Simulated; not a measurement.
# H2Br2O2, a composed functional: a self-consistent calculation at fixed positions

Program: an electronic-structure code (development build), plane waves with its own PAW datasets. The cell is a known structure type with other elements put in, at an estimated volume. It was generated, and needn't be a real material.

## Input

Lengths are in Å, energies in eV and positions fractional. Keys for the starting density, mixing and convergence are left out.

```yaml
crystal:
  lattice:
    - [3.490714, 0.0, 0.0]
    - [0.0, 3.490714, 0.0]
    - [0.0, 0.0, 6.700908]
  atoms:
    - { symbol: H, position: [0.0, 0.5, 0.1789] }
    - { symbol: H, position: [0.5, 0.0, 0.8211] }
    - { symbol: Br, position: [0.0, 0.5, 0.6183] }
    - { symbol: Br, position: [0.5, 0.0, 0.3817] }
    - { symbol: O, position: [0.0, 0.0, 0.0] }
    - { symbol: O, position: [0.5, 0.5, 0.0] }
kpoints:
  mp_grid: { grid: [3, 3, 2], shift: [0, 0, 0] }
magnetization:
  spin_polarized: false
scf:
  occupations: { method: fermi_dirac, width: 0.0184 }
hamiltonian:
  pseudopotentials: { kind: paw }
  xc: { exchange: pbe, correlation: pbe, exx: { coeff: 0.255 } }
basis:
  ecutwfc: 420
```

## Result

The hybrid ran on the mesh above. Its free energy and density were then corrected to a 5×5×3 mesh, by adding the change that a PBE run showed between the two meshes.

- Free energy: -6718.4413 eV per cell, -1119.7402 eV per atom (its zero depends on the PAW datasets)
- Valence electrons: 28
- k-points at the start of the run: 6
- Spin: not polarised

Electrons near each atom are the smooth valence density's integral over a sphere (radii in Å: H 0.66, Br 1.40, O 0.95). The spheres may overlap, only waves up to 11 Å⁻¹ are summed, and the values aren't ionic charges.

| Atom | Electrons |
|---|---|
| H 1 | 0.28 |
| H 2 | 0.28 |
| Br 3 | 5.82 |
| Br 4 | 5.82 |
| O 5 | 5.17 |
| O 6 | 5.17 |

Long-wave Fourier components of the smooth valence density, as its integral over the cell times exp(-iG·r), in electrons:

| h k l | d, Å | Re | Im |
|---|---|---|---|
| 0 0 1 | 6.701 | 3.56 | 0.00 |
| 0 0 2 | 3.350 | 9.20 | 0.00 |
| 0 1 1 | 3.096 | 0.00 | -3.18 |
| 0 1 -1 | 3.096 | 0.00 | 3.18 |
| 1 0 1 | 3.096 | 0.00 | 3.18 |
| 1 0 -1 | 3.096 | 0.00 | -3.18 |
| 1 1 0 | 2.468 | 3.43 | 0.00 |
| 1 -1 0 | 2.468 | 3.43 | 0.00 |
| 0 1 2 | 2.417 | 0.00 | 3.80 |
| 0 1 -2 | 2.417 | 0.00 | -3.80 |
| 1 0 2 | 2.417 | 0.00 | -3.80 |
| 1 0 -2 | 2.417 | 0.00 | 3.80 |
| 1 1 1 | 2.316 | 8.70 | 0.00 |
| 1 1 -1 | 2.316 | 8.70 | 0.00 |

A later search on this cell and these settings reached a state 14 meV per atom lower, so the state above isn't the ground state.
